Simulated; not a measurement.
# Th2Ir4, a composed functional: a self-consistent calculation at fixed positions

Program: an electronic-structure code (development build), plane waves with its own PAW datasets. The cell is a known structure type with other elements put in, then strained and with its atoms displaced. It was generated, and needn't be a real material.

## Input

Lengths are in Å, energies in eV and positions fractional. Keys for the starting density, mixing and convergence are left out.

```yaml
crystal:
  lattice:
    - [0.069603, 3.744793, 3.868691]
    - [3.92499, -0.040955, 3.979249]
    - [3.871554, 3.801914, 0.012482]
  atoms:
    - { symbol: Th, position: [0.026934, 0.978393, 0.997051] }
    - { symbol: Th, position: [0.258801, 0.236223, 0.245781] }
    - { symbol: Ir, position: [0.618484, 0.616866, 0.64518] }
    - { symbol: Ir, position: [0.125144, 0.625909, 0.631567] }
    - { symbol: Ir, position: [0.629083, 0.632315, 0.101457] }
    - { symbol: Ir, position: [0.624859, 0.111705, 0.633558] }
kpoints:
  mp_grid: { grid: [4, 4, 4], shift: [0.0, 0.5, 0.5] }
magnetization:
  spin_polarized: false
scf:
  occupations: { method: fermi_dirac }
  lower_state_search: "off"
hamiltonian:
  pseudopotentials: { kind: paw }
  xc: { exchange: { slater: 0.23, rpw86: 0.77 }, correlation: lda }
basis:
  ecutwfc: 420
```

## Result

- Free energy: -74621.7925 eV per cell, -12436.9654 eV per atom (its zero depends on the PAW datasets)
- Energy extrapolated to zero smearing: -74621.7019 eV per cell
- Valence electrons: 92
- k-points at the start of the run: 32
- Spin: not polarised

Electrons near each atom are the smooth valence density's integral over a sphere (radii in Å: Th 1.40, Ir 1.40). The spheres may overlap, only waves up to 11 Å⁻¹ are summed, and the values aren't ionic charges.

| Atom | Electrons |
|---|---|
| Th 1 | 8.74 |
| Th 2 | 8.71 |
| Ir 3 | 16.17 |
| Ir 4 | 16.17 |
| Ir 5 | 16.20 |
| Ir 6 | 16.15 |

Long-wave Fourier components of the smooth valence density, as its integral over the cell times exp(-iG·r), in electrons:

| h k l | d, Å | Re | Im |
|---|---|---|---|
| 0 1 0 | 4.531 | -10.5 | 13.6 |
| 1 1 1 | 4.468 | -11.3 | -12.7 |
| 0 0 1 | 4.451 | -8.13 | 15.4 |
| 1 0 0 | 4.364 | -12.4 | 10.4 |
| 1 1 0 | 3.915 | -0.69 | -0.35 |
| 0 1 1 | 3.862 | -3.13 | 0.22 |
| 1 0 1 | 3.793 | -2.69 | -0.75 |
| 1 2 1 | 2.794 | 6.38 | -0.56 |
| 0 1 -1 | 2.760 | 6.30 | 3.03 |
| 1 1 2 | 2.713 | 6.23 | -1.28 |
| 1 0 -1 | 2.707 | 5.83 | 2.33 |
| 1 -1 0 | 2.700 | 5.72 | -0.57 |
| 2 1 1 | 2.690 | 5.76 | 0.56 |
| 1 2 0 | 2.388 | 11.4 | 14.1 |

This state isn't known to be the ground state.
